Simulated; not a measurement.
# Y2Fe2S6, a composed functional: a self-consistent calculation at fixed positions

Program: an electronic-structure code (development build), plane waves with its own PAW datasets. The cell is a known structure type with other elements put in, at an estimated volume. It was generated, and needn't be a real material.

## Input

Lengths are in Å, energies in eV and positions fractional. Keys for the starting density, mixing and convergence are left out.

```yaml
crystal:
  lattice:
    - [3.79858376, 0.0, 0.0]
    - [1.89929188, -5.80386164, 0.0]
    - [0.0, 0.0, -8.69689775]
  atoms:
    - { symbol: "Y", position: [0.7554, 0.4892, 0.75] }
    - { symbol: "Y", position: [0.2446, 0.5108, 0.25] }
    - { symbol: Fe, position: [0.0, 0.0, 0.0] }
    - { symbol: Fe, position: [0.0, 0.0, 0.5] }
    - { symbol: S, position: [0.35825, 0.2835, 0.94272] }
    - { symbol: S, position: [0.64175, 0.7165, 0.44272] }
    - { symbol: S, position: [0.64175, 0.7165, 0.05728] }
    - { symbol: S, position: [0.35825, 0.2835, 0.55728] }
    - { symbol: S, position: [0.08297, 0.83406, 0.75] }
    - { symbol: S, position: [0.91703, 0.16594, 0.25] }
kpoints:
  mp_grid: { grid: [5, 3, 2], shift: [0.0, 0.0, 0.0] }
magnetization:
  spin_polarized: false
scf:
  occupations: { method: fermi_dirac }
  lower_state_search: "off"
hamiltonian:
  pseudopotentials: { kind: paw }
  xc: { exchange: { rpbe: 0.29, rpw86: 0.71 }, correlation: vwn5 }
basis:
  ecutwfc: 420
```

## Result

- Free energy: -22491.5197 eV per cell, -2249.1520 eV per atom (its zero depends on the PAW datasets)
- Energy extrapolated to zero smearing: -22491.3360 eV per cell
- Valence electrons: 90
- k-points at the start of the run: 16
- Spin: not polarised

Electrons near each atom are the smooth valence density's integral over a sphere (radii in Å: Y 1.40, Fe 1.40, S 1.32). The spheres may overlap, only waves up to 11 Å⁻¹ are summed, and the values aren't ionic charges.

| Atom | Electrons |
|---|---|
| Y 1 | 8.83 |
| Y 2 | 8.83 |
| Fe 3 | 15.43 |
| Fe 4 | 15.43 |
| S 5 | 5.39 |
| S 6 | 5.39 |
| S 7 | 5.39 |
| S 8 | 5.39 |
| S 9 | 5.44 |
| S 10 | 5.44 |

Long-wave Fourier components of the smooth valence density, as its integral over the cell times exp(-iG·r), in electrons:

| h k l | d, Å | Re | Im |
|---|---|---|---|
| 0 1 0 | 5.804 | 12.5 | 0.00 |
| 0 1 1 | 4.828 | -0.57 | 0.00 |
| 0 1 -1 | 4.828 | 0.57 | 0.00 |
| 0 0 2 | 4.348 | 16.3 | 0.00 |
| 1 0 0 | 3.610 | 22.6 | 0.00 |
| 1 1 0 | 3.610 | 22.6 | 0.00 |
| 0 1 2 | 3.480 | 31.2 | 0.00 |
| 0 1 -2 | 3.480 | 31.2 | 0.00 |
| 1 0 1 | 3.334 | -5.00 | 0.00 |
| 1 0 -1 | 3.334 | 5.00 | 0.00 |
| 1 1 1 | 3.334 | 5.00 | 0.00 |
| 1 1 -1 | 3.334 | -5.00 | 0.00 |
| 0 2 0 | 2.902 | 20.7 | 0.00 |
| 1 0 2 | 2.778 | 13.1 | 0.00 |

This state isn't known to be the ground state.
